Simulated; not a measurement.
# Si2LuIr2, r2SCAN with spin-orbit coupling: a self-consistent calculation at fixed positions

Program: an electronic-structure code (development build), plane waves with its own PAW datasets. The cell is a known structure type with other elements put in, then strained and with its atoms displaced. It was generated, and needn't be a real material.

## Input

Lengths are in Å, energies in eV and positions fractional. Keys for the starting density, mixing and convergence are left out.

```yaml
crystal:
  lattice:
    - [-0.057019, 4.15846, -0.026332]
    - [4.018344, -0.057019, -0.068967]
    - [2.064351, 2.082673, -4.939672]
  atoms:
    - { symbol: Si, position: [0.35558, 0.364054, 0.272077] }
    - { symbol: Si, position: [0.632774, 0.644102, 0.73585] }
    - { symbol: Lu, position: [0.990065, 0.013892, 0.984576] }
    - { symbol: Ir, position: [0.744155, 0.228423, 0.522392] }
    - { symbol: Ir, position: [0.224557, 0.747076, 0.526076] }
kpoints:
  mp_grid: { grid: [5, 5, 4], shift: [0.0, 0.5, 0.0] }
magnetization:
  noncollinear: true
  spin_orbit: true
scf:
  occupations: { method: gaussian, width: 0.0579 }
hamiltonian:
  pseudopotentials: { kind: paw_fr }
  xc: r2scan
basis:
  ecutwfc: 500
```

## Result

- Free energy: -39849.0239 eV per cell, -7969.8048 eV per atom (its zero depends on the PAW datasets)
- Energy extrapolated to zero smearing: -39849.0224 eV per cell
- Valence electrons: 67
- k-points at the start of the run: 51
- Spin: spinor wavefunctions, with every site's spin moment under 0.01 μB

Electrons near each atom are the smooth valence density's integral over a sphere (radii in Å: Si 1.40, Lu 1.40, Ir 1.40). The spheres may overlap, only waves up to 11 Å⁻¹ are summed, and the values aren't ionic charges.

| Atom | Electrons |
|---|---|
| Si 1 | 4.03 |
| Si 2 | 4.53 |
| Lu 3 | 22.80 |
| Ir 4 | 16.49 |
| Ir 5 | 16.47 |

Long-wave Fourier components of the smooth valence density, as its integral over the cell times exp(-iG·r), in electrons:

| h k l | d, Å | Re | Im |
|---|---|---|---|
| 0 0 1 | 4.889 | -6.67 | 6.27 |
| 1 0 1 | 3.845 | 15.4 | 3.13 |
| 1 0 0 | 3.807 | 18.4 | 1.28 |
| 0 1 1 | 3.760 | 15.0 | 0.44 |
| 0 1 0 | 3.670 | 18.2 | -1.49 |
| 1 -1 0 | 2.930 | -0.73 | 2.25 |
| 1 1 1 | 2.848 | -0.63 | 0.71 |
| 1 0 2 | 2.582 | 16.7 | 3.82 |
| 0 1 2 | 2.575 | 17.8 | 1.27 |
| 1 0 -1 | 2.548 | 15.2 | -0.79 |
| 1 -1 -1 | 2.531 | 31.3 | 3.59 |
| 1 1 2 | 2.498 | 30.9 | 0.49 |
| 1 -1 1 | 2.496 | 30.5 | 1.60 |
| 0 1 -1 | 2.489 | 15.0 | -2.98 |

This state isn't known to be the ground state.
